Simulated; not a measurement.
# Cu4Cl4O4, PBE: a self-consistent calculation at fixed positions

Program: an electronic-structure code (development build), plane waves with its own PAW datasets. The cell is a known structure type with other elements put in, at an estimated volume. It was generated, and needn't be a real material.

## Input

Lengths are in Å, energies in eV and positions fractional. Keys for the starting density, mixing and convergence are left out.

```yaml
crystal:
  lattice:
    - [3.83871284, 7.83097432, 0.0]
    - [0.0, 7.83097432, 3.37806694]
    - [3.83871284, 0.0, 3.37806694]
  atoms:
    - { symbol: Cu, position: [0.2985, 0.7985, 0.7015], spin: 1.0 }
    - { symbol: Cu, position: [0.7985, 0.2985, 0.2015], spin: 1.0 }
    - { symbol: Cu, position: [0.2015, 0.7015, 0.2985], spin: 1.0 }
    - { symbol: Cu, position: [0.7015, 0.2015, 0.7985], spin: 1.0 }
    - { symbol: Cl, position: [0.1525, 0.1525, 0.8475], spin: 0.0 }
    - { symbol: Cl, position: [0.6525, 0.6525, 0.3475], spin: 0.0 }
    - { symbol: Cl, position: [0.3475, 0.3475, 0.1525], spin: 0.0 }
    - { symbol: Cl, position: [0.8475, 0.8475, 0.6525], spin: 0.0 }
    - { symbol: O, position: [0.4585, 0.4585, 0.5415], spin: 0.0 }
    - { symbol: O, position: [0.9585, 0.9585, 0.0415], spin: 0.0 }
    - { symbol: O, position: [0.0415, 0.0415, 0.4585], spin: 0.0 }
    - { symbol: O, position: [0.5415, 0.5415, 0.9585], spin: 0.0 }
kpoints:
  mp_grid: { grid: [4, 4, 4], shift: [0.0, 0.0, 0.0] }
magnetization:
  spin_polarized: true
scf:
  occupations: { method: fermi_dirac }
hamiltonian:
  pseudopotentials: { kind: paw }
  xc: pbe
basis:
  ecutwfc: 420
```

## Result

- Free energy: -33081.5772 eV per cell, -2756.7981 eV per atom (its zero depends on the PAW datasets)
- Energy extrapolated to zero smearing: -33081.4165 eV per cell
- Valence electrons: 128
- k-points at the start of the run: 18
- Spin: collinear
- Total spin moment of the cell: about 3.1 μB

Electrons near each atom are the smooth valence density's integral over a sphere (radii in Å: Cu 1.40, Cl 1.28, O 0.95). The spheres may overlap, only waves up to 11 Å⁻¹ are summed, and the values aren't ionic charges. The spin moments are the program's own, from other spheres that don't overlap.

| Atom | Electrons | Spin moment, μB |
|---|---|---|
| Cu 1 | 18.85 | 0.31 |
| Cu 2 | 18.85 | 0.31 |
| Cu 3 | 18.85 | 0.31 |
| Cu 4 | 18.85 | 0.31 |
| Cl 5 | 6.13 | 0.17 |
| Cl 6 | 6.13 | 0.17 |
| Cl 7 | 6.13 | 0.17 |
| Cl 8 | 6.13 | 0.17 |
| O 9 | 5.54 | 0.25 |
| O 10 | 5.54 | 0.25 |
| O 11 | 5.54 | 0.25 |
| O 12 | 5.54 | 0.25 |

Long-wave Fourier components of the smooth valence density, as its integral over the cell times exp(-iG·r), in electrons:

| h k l | d, Å | Re | Im |
|---|---|---|---|
| 1 1 0 | 7.831 | 70.4 | 0.00 |
| 2 2 0 | 3.916 | 17.5 | 0.00 |
| 2 1 1 | 3.447 | 0.00 | -40.6 |
| 0 1 -1 | 3.447 | 0.00 | -40.6 |
| 1 0 -1 | 3.102 | 0.00 | 28.5 |
| 1 2 1 | 3.102 | 0.00 | 28.5 |
| 3 2 1 | 2.741 | 0.00 | -30.2 |
| 1 2 -1 | 2.741 | 0.00 | -30.2 |
| 3 3 0 | 2.610 | -4.17 | 0.00 |
| 2 1 -1 | 2.558 | 0.00 | 70.2 |
| 2 3 1 | 2.558 | 0.00 | 70.2 |
| 1 1 2 | 2.536 | -27.1 | 0.00 |
| 1 -1 0 | 2.536 | -27.1 | 0.00 |
| 0 0 2 | 2.413 | -32.5 | 0.00 |

This state isn't known to be the ground state.
